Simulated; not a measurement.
# In4Br4, PBE: a self-consistent calculation at fixed positions

Program: an electronic-structure code (development build), plane waves with its own PAW datasets. The cell is a known structure type with other elements put in, then strained and with its atoms displaced. It was generated, and needn't be a real material.

## Input

Lengths are in Å, energies in eV and positions fractional. Keys for the starting density, mixing and convergence are left out.

```yaml
crystal:
  lattice:
    - [4.516012, 0.028252, 0.085898]
    - [0.028252, 4.549811, -0.04983]
    - [0.204975, -0.118908, 10.851584]
  atoms:
    - { symbol: In, position: [0.99878, 0.95545, 0.13221] }
    - { symbol: In, position: [0.515963, 0.483586, 0.618851] }
    - { symbol: In, position: [0.528035, 0.517614, 0.37854] }
    - { symbol: In, position: [0.977936, 0.984134, 0.8776] }
    - { symbol: Br, position: [0.997484, 0.02713, 0.339181] }
    - { symbol: Br, position: [0.522617, 0.535449, 0.84354] }
    - { symbol: Br, position: [0.492374, 0.473581, 0.139217] }
    - { symbol: Br, position: [0.025763, 0.988302, 0.649546] }
kpoints:
  mp_grid: { grid: [4, 4, 2], shift: [0.5, 0.0, 0.5] }
magnetization:
  spin_polarized: false
scf:
  occupations: { method: gaussian, width: 0.0495 }
  lower_state_search: "off"
hamiltonian:
  pseudopotentials: { kind: paw }
  xc: pbe
basis:
  ecutwfc: 420
```

## Result

- Free energy: -33523.9943 eV per cell, -4190.4993 eV per atom (its zero depends on the PAW datasets)
- Energy extrapolated to zero smearing: -33523.9925 eV per cell
- Valence electrons: 80
- k-points at the start of the run: 16
- Spin: not polarised

Electrons near each atom are the smooth valence density's integral over a sphere (radii in Å: In 1.40, Br 1.40). The spheres may overlap, only waves up to 11 Å⁻¹ are summed, and the values aren't ionic charges.

| Atom | Electrons |
|---|---|
| In 1 | 11.63 |
| In 2 | 11.55 |
| In 3 | 11.49 |
| In 4 | 11.48 |
| Br 5 | 6.27 |
| Br 6 | 6.18 |
| Br 7 | 6.12 |
| Br 8 | 6.15 |

Long-wave Fourier components of the smooth valence density, as the integral over the cell of the density times exp(-iG·r), in electrons:

| h k l | d, Å | Re | Im |
|---|---|---|---|
| 0 0 1 | 10.844 | -0.29 | -0.52 |
| 0 0 2 | 5.422 | -6.11 | -0.60 |
| 0 1 0 | 4.549 | -0.29 | 3.60 |
| 1 0 0 | 4.513 | 0.07 | 3.91 |
| 0 1 -1 | 4.228 | 16.2 | 3.07 |
| 1 0 1 | 4.224 | 16.3 | -1.18 |
| 0 1 1 | 4.162 | 17.0 | 2.30 |
| 1 0 -1 | 4.112 | 17.0 | 0.54 |
| 0 0 3 | 3.615 | -1.27 | 1.07 |
| 1 0 2 | 3.536 | -5.20 | 0.28 |
| 0 1 -2 | 3.524 | -1.29 | -0.56 |
| 0 1 2 | 3.447 | -2.96 | 0.12 |
| 1 0 -2 | 3.405 | 0.84 | 0.06 |
| 1 1 0 | 3.225 | 43.9 | 0.65 |

This state isn't known to be the ground state.
